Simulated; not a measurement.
# SeRb2Cl6, PBE: a self-consistent calculation at fixed positions

Program: an electronic-structure code (development build), plane waves with its own PAW datasets. The cell is strained, with displaced atoms. It was generated, and needn't be a real material.

## Input

Lengths are in Å, energies in eV and positions fractional. Keys for the starting density, mixing and convergence are left out.

```yaml
crystal:
  lattice:
    - [-0.004067, 4.939008, 5.19193]
    - [5.106604, -0.031886, 5.219749]
    - [5.104744, 4.964967, -0.030026]
  atoms:
    - { symbol: Se, position: [0.998025, 0.018599, 0.972424] }
    - { symbol: Rb, position: [0.271796, 0.230649, 0.248312] }
    - { symbol: Rb, position: [0.79391, 0.728397, 0.708438] }
    - { symbol: Cl, position: [0.771414, 0.221661, 0.241704] }
    - { symbol: Cl, position: [0.256111, 0.748725, 0.224808] }
    - { symbol: Cl, position: [0.267218, 0.741401, 0.770842] }
    - { symbol: Cl, position: [0.772191, 0.218102, 0.762943] }
    - { symbol: Cl, position: [0.250212, 0.255072, 0.78154] }
    - { symbol: Cl, position: [0.754092, 0.7487, 0.255702] }
kpoints:
  mp_grid: { grid: [3, 3, 3], shift: [0.5, 0.0, 0.5] }
magnetization:
  spin_polarized: false
scf:
  occupations: { method: fermi_dirac }
  lower_state_search: "off"
hamiltonian:
  pseudopotentials: { kind: paw }
  xc: pbe
basis:
  ecutwfc: 420
```

## Result

- Free energy: -18490.3037 eV per cell, -2054.4782 eV per atom (its zero depends on the PAW datasets)
- Energy extrapolated to zero smearing: -18490.3035 eV per cell
- Valence electrons: 76
- k-points at the start of the run: 14
- Spin: not polarised

Electrons near each atom are the smooth valence density's integral over a sphere (radii in Å: Se 1.40, Rb 1.40, Cl 1.28). The spheres may overlap, only waves up to 11 Å⁻¹ are summed, and the values aren't ionic charges.

| Atom | Electrons |
|---|---|
| Se 1 | 14.80 |
| Rb 2 | 7.44 |
| Rb 3 | 7.44 |
| Cl 4 | 6.17 |
| Cl 5 | 6.17 |
| Cl 6 | 6.16 |
| Cl 7 | 6.26 |
| Cl 8 | 6.12 |
| Cl 9 | 6.11 |

Long-wave Fourier components of the smooth valence density, as the integral over the cell of the density times exp(-iG·r), in electrons:

| h k l | d, Å | Re | Im |
|---|---|---|---|
| 0 1 0 | 5.908 | 15.4 | -1.19 |
| 0 0 1 | 5.905 | 15.5 | 1.85 |
| 1 0 0 | 5.865 | 15.8 | -0.25 |
| 1 1 1 | 5.858 | 16.3 | 0.98 |
| 1 1 0 | 5.221 | 11.4 | 0.01 |
| 0 1 1 | 5.108 | 11.9 | -3.34 |
| 1 0 1 | 4.968 | 11.1 | 0.74 |
| 1 0 -1 | 3.652 | 12.3 | -6.60 |
| 1 2 1 | 3.650 | 13.2 | 3.47 |
| 0 1 -1 | 3.619 | 12.8 | -3.59 |
| 2 1 1 | 3.579 | 12.9 | -0.28 |
| 1 -1 0 | 3.563 | 12.9 | 1.85 |
| 1 1 2 | 3.559 | 12.4 | 2.47 |
| 1 1 -1 | 3.137 | 13.1 | -3.41 |

This state isn't known to be the ground state.
